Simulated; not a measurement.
# As2CaZn2, revPBE: a self-consistent calculation at fixed positions

Program: an electronic-structure code (development build), plane waves with its own PAW datasets. The cell is strained, with displaced atoms. It was generated, and needn't be a real material.

## Input

Lengths are in Å, energies in eV and positions fractional. Keys for the starting density, mixing and convergence are left out.

```yaml
crystal:
  lattice:
    - [4.236097, 0.07392, -0.044864]
    - [-2.054032, 3.464005, 0.002765]
    - [-0.075563, -0.038248, 7.263911]
  atoms:
    - { symbol: As, position: [0.332938, 0.690151, 0.236162] }
    - { symbol: As, position: [0.635057, 0.314728, 0.738823] }
    - { symbol: Ca, position: [0.0023, 0.031233, 0.986441] }
    - { symbol: Zn, position: [0.329568, 0.648733, 0.634601] }
    - { symbol: Zn, position: [0.722193, 0.370168, 0.358479] }
kpoints:
  mp_grid: { grid: [5, 5, 3], shift: [0.5, 0.0, 0.5] }
magnetization:
  spin_polarized: false
scf:
  occupations: { method: fermi_dirac }
  lower_state_search: "off"
hamiltonian:
  pseudopotentials: { kind: paw }
  xc: revpbe
basis:
  ecutwfc: 420
```

## Result

- Free energy: -18189.3369 eV per cell, -3637.8674 eV per atom (its zero depends on the PAW datasets)
- Energy extrapolated to zero smearing: -18189.3365 eV per cell
- Valence electrons: 64
- k-points at the start of the run: 38
- Spin: not polarised

Electrons near each atom are the smooth valence density's integral over a sphere (radii in Å: As 1.40, Ca 1.40, Zn 1.40). The spheres may overlap, only waves up to 11 Å⁻¹ are summed, and the values aren't ionic charges.

| Atom | Electrons |
|---|---|
| As 1 | 14.19 |
| As 2 | 14.26 |
| Ca 3 | 8.46 |
| Zn 4 | 11.27 |
| Zn 5 | 11.20 |

Long-wave Fourier components of the smooth valence density, as its integral over the cell times exp(-iG·r), in electrons:

| h k l | d, Å | Re | Im |
|---|---|---|---|
| 0 0 1 | 7.262 | -5.44 | 0.42 |
| 1 0 0 | 3.681 | -12.8 | -0.47 |
| 0 0 2 | 3.631 | -19.0 | -2.58 |
| 1 -1 0 | 3.567 | -14.9 | 0.73 |
| 0 1 0 | 3.499 | -13.9 | -0.43 |
| 1 0 -1 | 3.314 | 14.6 | 1.42 |
| 1 0 1 | 3.252 | 5.01 | -4.99 |
| 1 -1 -1 | 3.217 | 4.92 | -2.23 |
| 1 -1 1 | 3.186 | 17.4 | 5.42 |
| 0 1 -1 | 3.165 | 3.51 | -1.21 |
| 0 1 1 | 3.140 | 21.9 | 0.67 |
| 1 0 -2 | 2.616 | 30.8 | -4.68 |
| 1 -1 -2 | 2.560 | 2.53 | 1.40 |
| 1 0 2 | 2.555 | 1.30 | 4.96 |

This state isn't known to be the ground state.
